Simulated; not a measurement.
# Sb4Ag2Ce2In, PBE: a self-consistent calculation at fixed positions

Program: an electronic-structure code (development build), plane waves with its own PAW datasets. The cell is a crystal's, with a point defect. It was generated, and needn't be a real material.

## Input

Lengths are in Å, energies in eV and positions fractional. Keys for the starting density, mixing and convergence are left out.

```yaml
crystal:
  lattice:
    - [4.455646, -0.071736, 0.017789]
    - [-0.071736, 4.518025, 0.018679]
    - [0.043705, 0.045891, 11.308358]
  atoms:
    - { symbol: Sb, position: [0.767463, 0.238143, 0.003682] }
    - { symbol: Sb, position: [0.250621, 0.757384, 0.002932] }
    - { symbol: Ag, position: [0.738432, 0.259128, 0.503478] }
    - { symbol: Ag, position: [0.237539, 0.749213, 0.50352] }
    - { symbol: Sb, position: [0.25403, 0.263095, 0.675261] }
    - { symbol: Sb, position: [0.736438, 0.752808, 0.325505] }
    - { symbol: Ce, position: [0.245564, 0.234836, 0.24286] }
    - { symbol: Ce, position: [0.72075, 0.773745, 0.765117] }
    - { symbol: In, position: [0.282815, 0.259692, 0.886089] }
kpoints:
  mp_grid: { grid: [4, 4, 2], shift: [0.5, 0.5, 0.0] }
magnetization:
  spin_polarized: false
scf:
  occupations: { method: fermi_dirac }
  lower_state_search: "off"
hamiltonian:
  pseudopotentials: { kind: paw }
  xc: pbe
basis:
  ecutwfc: 420
```

## Result

- Free energy: -59868.4183 eV per cell, -6652.0465 eV per atom (its zero depends on the PAW datasets)
- Energy extrapolated to zero smearing: -59868.1033 eV per cell
- Valence electrons: 135
- k-points at the start of the run: 16
- Spin: not polarised

Electrons near each atom are the smooth valence density's integral over a sphere (radii in Å: Sb 1.40, Ag 1.40, Ce 1.40, In 1.40). The spheres may overlap, only waves up to 11 Å⁻¹ are summed, and the values aren't ionic charges.

| Atom | Electrons |
|---|---|
| Sb 1 | 13.32 |
| Sb 2 | 13.30 |
| Ag 3 | 17.98 |
| Ag 4 | 17.98 |
| Sb 5 | 13.37 |
| Sb 6 | 13.13 |
| Ce 7 | 9.27 |
| Ce 8 | 9.36 |
| In 9 | 12.17 |

Long-wave Fourier components of the smooth valence density, as its integral over the cell times exp(-iG·r), in electrons:

| h k l | d, Å | Re | Im |
|---|---|---|---|
| 0 0 1 | 11.308 | -10.3 | 8.33 |
| 0 0 2 | 5.654 | 27.9 | 9.22 |
| 0 1 0 | 4.516 | 0.94 | -9.78 |
| 1 0 0 | 4.454 | -3.18 | -9.78 |
| 0 1 1 | 4.206 | 14.5 | -7.94 |
| 0 1 -1 | 4.182 | -9.84 | -5.83 |
| 1 0 1 | 4.155 | 12.2 | -8.97 |
| 1 0 -1 | 4.133 | -12.1 | -4.53 |
| 0 0 3 | 3.769 | 5.18 | 8.17 |
| 0 1 2 | 3.543 | -10.3 | -0.57 |
| 0 1 -2 | 3.514 | 8.71 | -1.38 |
| 1 0 2 | 3.513 | -6.99 | -3.47 |
| 1 0 -2 | 3.485 | 11.8 | 1.56 |
| 1 -1 0 | 3.223 | -8.47 | 0.33 |

This state isn't known to be the ground state.
